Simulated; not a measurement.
# Si8Dy4, PBE: a self-consistent calculation at fixed positions

Program: an electronic-structure code (development build), plane waves with its own PAW datasets. The cell is strained, with displaced atoms. It was generated, and needn't be a real material.

## Input

Lengths are in Å, energies in eV and positions fractional. Keys for the starting density, mixing and convergence are left out.

```yaml
crystal:
  lattice:
    - [5.827506, 3.469285, -0.052917]
    - [-3.668362, 6.563336, 0.038402]
    - [-0.038789, 0.001455, 3.986488]
  atoms:
    - { symbol: Si, position: [0.218018, 0.250286, 0.48319] }
    - { symbol: Si, position: [0.176096, 0.774588, 0.550077] }
    - { symbol: Si, position: [0.646777, 0.998157, 0.469789] }
    - { symbol: Si, position: [0.697481, 0.514398, 0.471917] }
    - { symbol: Si, position: [0.338414, 0.986478, 0.484894] }
    - { symbol: Si, position: [0.390299, 0.497417, 0.573844] }
    - { symbol: Si, position: [0.808222, 0.249149, 0.470998] }
    - { symbol: Si, position: [0.796951, 0.722359, 0.49058] }
    - { symbol: Dy, position: [0.018182, 0.990044, 0.981411] }
    - { symbol: Dy, position: [0.990771, 0.489713, 0.01898] }
    - { symbol: Dy, position: [0.485514, 0.233437, 0.007285] }
    - { symbol: Dy, position: [0.486477, 0.72043, 0.984118] }
kpoints:
  mp_grid: { grid: [3, 3, 5], shift: [0.0, 0.0, 0.5] }
magnetization:
  spin_polarized: false
scf:
  occupations: { method: fermi_dirac }
  lower_state_search: "off"
hamiltonian:
  pseudopotentials: { kind: paw }
  xc: pbe
basis:
  ecutwfc: 420
```

## Result

- Free energy: -47492.9319 eV per cell, -3957.7443 eV per atom (its zero depends on the PAW datasets)
- Energy extrapolated to zero smearing: -47491.6127 eV per cell
- Valence electrons: 112
- k-points at the start of the run: 23
- Spin: not polarised

Electrons near each atom are the smooth valence density's integral over a sphere (radii in Å: Si 1.40, Dy 1.40). The spheres may overlap, only waves up to 11 Å⁻¹ are summed, and the values aren't ionic charges.

| Atom | Electrons |
|---|---|
| Si 1 | 3.86 |
| Si 2 | 3.93 |
| Si 3 | 3.98 |
| Si 4 | 4.73 |
| Si 5 | 4.40 |
| Si 6 | 4.00 |
| Si 7 | 3.80 |
| Si 8 | 4.26 |
| Dy 9 | 18.05 |
| Dy 10 | 18.05 |
| Dy 11 | 18.24 |
| Dy 12 | 18.26 |

Long-wave Fourier components of the smooth valence density, as the integral over the cell of the density times exp(-iG·r), in electrons:

| h k l | d, Å | Re | Im |
|---|---|---|---|
| 0 1 0 | 7.516 | -1.55 | 0.23 |
| 1 0 0 | 6.779 | -3.04 | -3.32 |
| 1 1 0 | 5.104 | 0.93 | -4.15 |
| 1 -1 0 | 4.966 | 1.55 | -4.93 |
| 0 0 1 | 3.986 | 44.5 | 0.69 |
| 0 2 0 | 3.758 | 1.16 | -4.69 |
| 0 1 1 | 3.537 | -4.36 | 1.71 |
| 0 1 -1 | 3.506 | 1.86 | -2.67 |
| 1 0 -1 | 3.461 | -0.58 | -2.88 |
| 1 0 1 | 3.412 | 3.02 | -4.74 |
| 2 0 0 | 3.389 | 47.4 | 3.85 |
| 1 2 0 | 3.326 | 48.6 | 13.1 |
| 1 -2 0 | 3.249 | 46.3 | -9.11 |
| 1 1 -1 | 3.149 | 0.43 | -5.66 |

This state isn't known to be the ground state. Spin polarisation was switched off, and a magnetic state may lie much lower.
